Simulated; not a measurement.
# MgAlF4, PBE0: a self-consistent calculation at fixed positions

Program: an electronic-structure code (development build), plane waves with its own PAW datasets. The cell is a crystal's, with a point defect. It was generated, and needn't be a real material.

## Input

Lengths are in Å, energies in eV and positions fractional. Keys for the starting density, mixing and convergence are left out.

```yaml
crystal:
  lattice:
    - [-0.06959, 0.029223, 3.299781]
    - [3.503128, -2.940924, 1.553262]
    - [3.628053, 3.006607, -1.696016]
  atoms:
    - { symbol: Mg, position: [0.997657, 0.992053, 0.000135] }
    - { symbol: Al, position: [0.009434, 0.495321, 0.505527] }
    - { symbol: F, position: [0.002287, 0.738597, 0.739503] }
    - { symbol: F, position: [0.997026, 0.268395, 0.26038] }
    - { symbol: F, position: [0.714189, 0.77779, 0.221] }
    - { symbol: F, position: [0.311462, 0.208857, 0.794544] }
kpoints:
  mp_grid: { grid: [4, 2, 2], shift: [0, 0, 0] }
magnetization:
  spin_polarized: false
scf:
  occupations: { method: fermi_dirac }
hamiltonian:
  pseudopotentials: { kind: paw }
  xc: pbe0
basis:
  ecutwfc: 420
```

## Result

The hybrid ran on the mesh above. Its free energy and density were then corrected to a 6×4×4 mesh, by adding the change that a PBE run showed between the two meshes.

- Free energy: -5701.9141 eV per cell, -950.3190 eV per atom (its zero depends on the PAW datasets)
- Valence electrons: 41
- k-points at the start of the run: 12
- Spin: not polarised

Electrons near each atom are the smooth valence density's integral over a sphere (radii in Å: Mg 1.40, Al 1.40, F 0.96). The spheres may overlap, only waves up to 11 Å⁻¹ are summed, and the values aren't ionic charges.

| Atom | Electrons |
|---|---|
| Mg 1 | 9.84 |
| Al 2 | 5.14 |
| F 3 | 6.87 |
| F 4 | 6.86 |
| F 5 | 6.86 |
| F 6 | 6.86 |

Long-wave Fourier components of the smooth valence density, as its integral over the cell times exp(-iG·r), in electrons:

| h k l | d, Å | Re | Im |
|---|---|---|---|
| 0 0 1 | 4.622 | 8.88 | -0.11 |
| 0 1 0 | 4.536 | 8.33 | 0.50 |
| 0 1 1 | 3.563 | 8.33 | 0.55 |
| 1 0 -1 | 3.041 | -5.25 | 0.48 |
| 0 1 -1 | 2.988 | 8.64 | -0.76 |
| 1 1 0 | 2.946 | -5.04 | 0.91 |
| 1 0 0 | 2.909 | 14.9 | 0.39 |
| 1 1 -1 | 2.865 | 16.4 | 0.22 |
| 0 0 2 | 2.311 | -11.1 | 0.80 |
| 1 -1 -1 | 2.284 | -5.44 | -0.23 |
| 1 0 -2 | 2.284 | -4.29 | 0.05 |
| 0 2 0 | 2.268 | -11.0 | 0.33 |
| 1 1 1 | 2.224 | -5.55 | 0.83 |
| 0 1 2 | 2.222 | 10.3 | 0.13 |

This state isn't known to be the ground state.
